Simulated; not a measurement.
# O2S2La2Cu2, r2SCAN: a self-consistent calculation at fixed positions

Program: an electronic-structure code (development build), plane waves with its own PAW datasets. The cell matches entry 1532334 of the Crystallography Open Database, at 1.023 times its volume per atom.

## Input

Lengths are in Å, energies in eV and positions fractional. Keys for the starting density, mixing and convergence are left out.

```yaml
crystal:
  lattice:
    - [4.02638792, 0.0, 0.0]
    - [0.0, 4.02638792, 0.0]
    - [0.0, 0.0, 8.58166462]
  atoms:
    - { symbol: O, position: [0.25, 0.75, 0.0] }
    - { symbol: O, position: [0.75, 0.25, 0.0] }
    - { symbol: S, position: [0.25, 0.25, 0.661] }
    - { symbol: S, position: [0.75, 0.75, 0.339] }
    - { symbol: La, position: [0.25, 0.25, 0.1478] }
    - { symbol: La, position: [0.75, 0.75, 0.8522] }
    - { symbol: Cu, position: [0.25, 0.75, 0.5] }
    - { symbol: Cu, position: [0.75, 0.25, 0.5] }
kpoints:
  mp_grid: { grid: [5, 5, 2], shift: [0.5, 0.5, 0.0] }
magnetization:
  spin_polarized: true
scf:
  occupations: { method: methfessel_paxton, width: 0.0116 }
hamiltonian:
  pseudopotentials: { kind: paw }
  xc: r2scan
basis:
  ecutwfc: 500
```

## Result

- Free energy: -28753.5251 eV per cell, -3594.1906 eV per atom (its zero depends on the PAW datasets)
- Energy extrapolated to zero smearing: -28753.5251 eV per cell
- Valence electrons: 84
- k-points at the start of the run: 12
- Spin: collinear, with every site's spin moment under 0.01 μB

Electrons near each atom are the smooth valence density's integral over a sphere (radii in Å: O 0.95, S 1.32, La 1.40, Cu 1.40). The spheres may overlap, only waves up to 11 Å⁻¹ are summed, and the values aren't ionic charges.

| Atom | Electrons |
|---|---|
| O 1 | 5.75 |
| O 2 | 5.75 |
| S 3 | 5.44 |
| S 4 | 5.44 |
| La 5 | 8.25 |
| La 6 | 8.25 |
| Cu 7 | 18.47 |
| Cu 8 | 18.47 |

Long-wave Fourier components of the smooth valence density, as its integral over the cell times exp(-iG·r), in electrons:

| h k l | d, Å | Re | Im |
|---|---|---|---|
| 0 0 1 | 8.582 | -19.3 | 0.00 |
| 0 0 2 | 4.291 | 36.6 | 0.00 |
| 0 1 1 | 3.645 | -2.55 | 0.00 |
| 0 1 -1 | 3.645 | 2.55 | 0.00 |
| 1 0 1 | 3.645 | -2.55 | 0.00 |
| 1 0 -1 | 3.645 | 2.55 | 0.00 |
| 0 1 2 | 2.936 | -12.0 | 0.00 |
| 0 1 -2 | 2.936 | 12.0 | 0.00 |
| 1 0 2 | 2.936 | -12.0 | 0.00 |
| 1 0 -2 | 2.936 | 12.0 | 0.00 |
| 0 0 3 | 2.861 | -21.8 | 0.00 |
| 1 1 0 | 2.847 | 25.2 | 0.00 |
| 1 -1 0 | 2.847 | -25.2 | 0.00 |
| 1 1 1 | 2.702 | -21.0 | 0.00 |

This state isn't known to be the ground state.
